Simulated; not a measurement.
# Tl2Al2F8, r2SCAN: a self-consistent calculation at fixed positions

Program: an electronic-structure code (development build), plane waves with its own PAW datasets. The cell matches entry 1000407 of the Crystallography Open Database, at 1.044 times its volume per atom.

## Input

Lengths are in Å, energies in eV and positions fractional. Keys for the starting density, mixing and convergence are left out.

```yaml
crystal:
  lattice:
    - [-2.60827427, 2.60827427, 6.49659041]
    - [2.60827427, -2.60827427, 6.49659041]
    - [2.60827427, 2.60827427, -6.49659041]
  atoms:
    - { symbol: Tl, position: [0.75, 0.25, 0.5] }
    - { symbol: Tl, position: [0.25, 0.75, 0.5] }
    - { symbol: Al, position: [0.0, 0.0, 0.0] }
    - { symbol: Al, position: [0.5, 0.5, 0.0] }
    - { symbol: F, position: [0.2237, 0.2763, 0.5] }
    - { symbol: F, position: [0.2763, 0.7763, 0.0526] }
    - { symbol: F, position: [0.7763, 0.7237, 0.5] }
    - { symbol: F, position: [0.7237, 0.2237, 0.9474] }
    - { symbol: F, position: [0.1371, 0.1371, 0.0] }
    - { symbol: F, position: [0.3629, 0.3629, 0.0] }
    - { symbol: F, position: [0.8629, 0.8629, 0.0] }
    - { symbol: F, position: [0.6371, 0.6371, 0.0] }
kpoints:
  mp_grid: { grid: [4, 4, 5], shift: [0.0, 0.0, 0.0] }
magnetization:
  spin_polarized: false
scf:
  occupations: { method: fermi_dirac, width: 0.0454 }
  lower_state_search: "off"
hamiltonian:
  pseudopotentials: { kind: paw }
  xc: r2scan
basis:
  ecutwfc: 500
```

## Result

- Free energy: -30491.8229 eV per cell, -2540.9852 eV per atom (its zero depends on the PAW datasets)
- Energy extrapolated to zero smearing: -30491.8229 eV per cell
- Valence electrons: 88
- k-points at the start of the run: 27
- Spin: not polarised

Electrons near each atom are the smooth valence density's integral over a sphere (radii in Å: Tl 1.40, Al 1.40, F 0.96). The spheres may overlap, only waves up to 11 Å⁻¹ are summed, and the values aren't ionic charges.

| Atom | Electrons |
|---|---|
| Tl 1 | 11.08 |
| Tl 2 | 11.08 |
| Al 3 | 4.29 |
| Al 4 | 4.29 |
| F 5 | 6.83 |
| F 6 | 6.83 |
| F 7 | 6.83 |
| F 8 | 6.83 |
| F 9 | 6.77 |
| F 10 | 6.77 |
| F 11 | 6.77 |
| F 12 | 6.77 |

Long-wave Fourier components of the smooth valence density, as its integral over the cell times exp(-iG·r), in electrons:

| h k l | d, Å | Re | Im |
|---|---|---|---|
| 1 1 -1 | 6.497 | 4.60 | 0.00 |
| 0 0 1 | 3.689 | 8.47 | 0.00 |
| 1 -1 0 | 3.689 | 8.47 | 0.00 |
| 2 2 -2 | 3.248 | 16.9 | 0.00 |
| 0 2 -1 | 3.208 | 11.6 | 0.00 |
| 1 1 0 | 3.208 | 11.6 | 0.00 |
| 1 1 -2 | 3.208 | 11.6 | 0.00 |
| 2 0 -1 | 3.208 | 11.6 | 0.00 |
| 1 -1 1 | 2.608 | 13.3 | 0.00 |
| 1 -1 -1 | 2.608 | 13.3 | 0.00 |
| 1 3 -2 | 2.438 | -29.8 | 0.00 |
| 2 2 -3 | 2.438 | -29.8 | 0.00 |
| 2 2 -1 | 2.438 | -29.8 | 0.00 |
| 3 1 -2 | 2.438 | -29.8 | 0.00 |

This state isn't known to be the ground state.
